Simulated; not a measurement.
# Al4O8H4, r2SCAN: a self-consistent calculation at fixed positions

Program: an electronic-structure code (development build), plane waves with its own PAW datasets. The cell matches entry 9010885 of the Crystallography Open Database, at 1.025 times its volume per atom.

## Input

Lengths are in Å, energies in eV and positions fractional. Keys for the starting density, mixing and convergence are left out.

```yaml
crystal:
  lattice:
    - [4.363331, 0.0, 0.0]
    - [0.0, 9.412213, 0.0]
    - [0.0, 0.0, 2.841004]
  atoms:
    - { symbol: Al, position: [0.0452, 0.8568, 0.25] }
    - { symbol: Al, position: [0.9548, 0.1432, 0.75] }
    - { symbol: Al, position: [0.5452, 0.6432, 0.75] }
    - { symbol: Al, position: [0.4548, 0.3568, 0.25] }
    - { symbol: O, position: [0.708, 0.198, 0.25] }
    - { symbol: O, position: [0.292, 0.802, 0.75] }
    - { symbol: O, position: [0.208, 0.302, 0.75] }
    - { symbol: O, position: [0.792, 0.698, 0.25] }
    - { symbol: O, position: [0.2008, 0.054, 0.25] }
    - { symbol: O, position: [0.7992, 0.946, 0.75] }
    - { symbol: O, position: [0.7008, 0.446, 0.75] }
    - { symbol: O, position: [0.2992, 0.554, 0.25] }
    - { symbol: H, position: [0.38, 0.11, 0.25] }
    - { symbol: H, position: [0.62, 0.89, 0.75] }
    - { symbol: H, position: [0.88, 0.39, 0.75] }
    - { symbol: H, position: [0.12, 0.61, 0.25] }
kpoints:
  mp_grid: { grid: [4, 2, 6], shift: [0.5, 0.0, 0.5] }
magnetization:
  spin_polarized: false
scf:
  occupations: { method: methfessel_paxton, width: 0.1744 }
  lower_state_search: "off"
hamiltonian:
  pseudopotentials: { kind: paw }
  xc: r2scan
basis:
  ecutwfc: 500
```

## Result

- Free energy: -6792.3378 eV per cell, -424.5211 eV per atom (its zero depends on the PAW datasets)
- Energy extrapolated to zero smearing: -6792.3378 eV per cell
- Valence electrons: 64
- k-points at the start of the run: 12
- Spin: not polarised

Electrons near each atom are the smooth valence density's integral over a sphere (radii in Å: Al 1.40, O 0.95, H 0.66). The spheres may overlap, only waves up to 11 Å⁻¹ are summed, and the values aren't ionic charges.

| Atom | Electrons |
|---|---|
| Al 1 | 3.83 |
| Al 2 | 3.83 |
| Al 3 | 3.83 |
| Al 4 | 3.83 |
| O 5 | 5.93 |
| O 6 | 5.93 |
| O 7 | 5.93 |
| O 8 | 5.93 |
| O 9 | 6.07 |
| O 10 | 6.07 |
| O 11 | 6.07 |
| O 12 | 6.07 |
| H 13 | 1.14 |
| H 14 | 1.14 |
| H 15 | 1.14 |
| H 16 | 1.14 |

Long-wave Fourier components of the smooth valence density, as its integral over the cell times exp(-iG·r), in electrons:

| h k l | d, Å | Re | Im |
|---|---|---|---|
| 0 2 0 | 4.706 | -1.25 | 0.00 |
| 1 1 0 | 3.959 | 5.10 | 0.00 |
| 1 -1 0 | 3.959 | 5.10 | 0.00 |
| 1 2 0 | 3.200 | -0.93 | 0.00 |
| 1 -2 0 | 3.200 | 0.93 | 0.00 |
| 1 3 0 | 2.547 | 5.99 | 0.00 |
| 1 -3 0 | 2.547 | 5.99 | 0.00 |
| 0 2 1 | 2.432 | -20.5 | 0.00 |
| 0 2 -1 | 2.432 | 20.5 | 0.00 |
| 1 0 1 | 2.381 | -0.86 | 0.00 |
| 1 0 -1 | 2.381 | 0.86 | 0.00 |
| 0 4 0 | 2.353 | 5.38 | 0.00 |
| 1 1 1 | 2.308 | 2.94 | 0.00 |
| 1 1 -1 | 2.308 | -2.94 | 0.00 |

This state isn't known to be the ground state.
